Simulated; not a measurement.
# PtSr2, r2SCAN: a self-consistent calculation at fixed positions

Program: an electronic-structure code (development build), plane waves with its own PAW datasets. The cell is a known structure type with other elements put in, then strained and with its atoms displaced. It was generated, and needn't be a real material.

## Input

Lengths are in Å, energies in eV and positions fractional. Keys for the starting density, mixing and convergence are left out.

```yaml
crystal:
  lattice:
    - [0.016805, 3.700009, 3.669034]
    - [3.68986, 0.028987, 3.656851]
    - [3.735747, 3.733713, -0.0169]
  atoms:
    - { symbol: Pt, position: [0.979975, 0.002993, 0.011524] }
    - { symbol: Sr, position: [0.261596, 0.245565, 0.198626] }
    - { symbol: Sr, position: [0.688623, 0.903294, 0.725113] }
kpoints:
  mp_grid: { grid: [4, 4, 4], shift: [0.5, 0.5, 0.0] }
magnetization:
  spin_polarized: false
scf:
  occupations: { method: fermi_dirac }
  lower_state_search: "off"
hamiltonian:
  pseudopotentials: { kind: paw }
  xc: r2scan
basis:
  ecutwfc: 500
```

## Result

- Free energy: -19648.3405 eV per cell, -6549.4468 eV per atom (its zero depends on the PAW datasets)
- Energy extrapolated to zero smearing: -19648.3259 eV per cell
- Valence electrons: 38
- k-points at the start of the run: 32
- Spin: not polarised

Electrons near each atom are the smooth valence density's integral over a sphere (radii in Å: Pt 1.40, Sr 1.40). The spheres may overlap, only waves up to 11 Å⁻¹ are summed, and the values aren't ionic charges.

| Atom | Electrons |
|---|---|
| Pt 1 | 17.00 |
| Sr 2 | 8.08 |
| Sr 3 | 8.09 |

Long-wave Fourier components of the smooth valence density, as its integral over the cell times exp(-iG·r), in electrons:

| h k l | d, Å | Re | Im |
|---|---|---|---|
| 0 0 1 | 4.301 | 15.1 | -0.79 |
| 1 1 1 | 4.275 | 9.73 | 0.81 |
| 1 0 0 | 4.249 | 11.1 | 1.32 |
| 0 1 0 | 4.231 | 19.3 | -2.94 |
| 0 1 1 | 3.704 | 3.68 | 0.95 |
| 1 0 1 | 3.702 | 2.58 | -3.63 |
| 1 1 0 | 3.671 | 2.42 | 4.70 |
| 1 1 2 | 2.641 | 16.5 | 0.85 |
| 1 0 -1 | 2.618 | 16.5 | 1.23 |
| 0 1 -1 | 2.608 | 14.8 | -4.15 |
| 2 1 1 | 2.605 | 16.8 | 2.14 |
| 1 2 1 | 2.597 | 13.6 | -2.49 |
| 1 -1 0 | 2.596 | 13.9 | 4.73 |
| 0 1 2 | 2.247 | 3.80 | -1.25 |

This state isn't known to be the ground state.
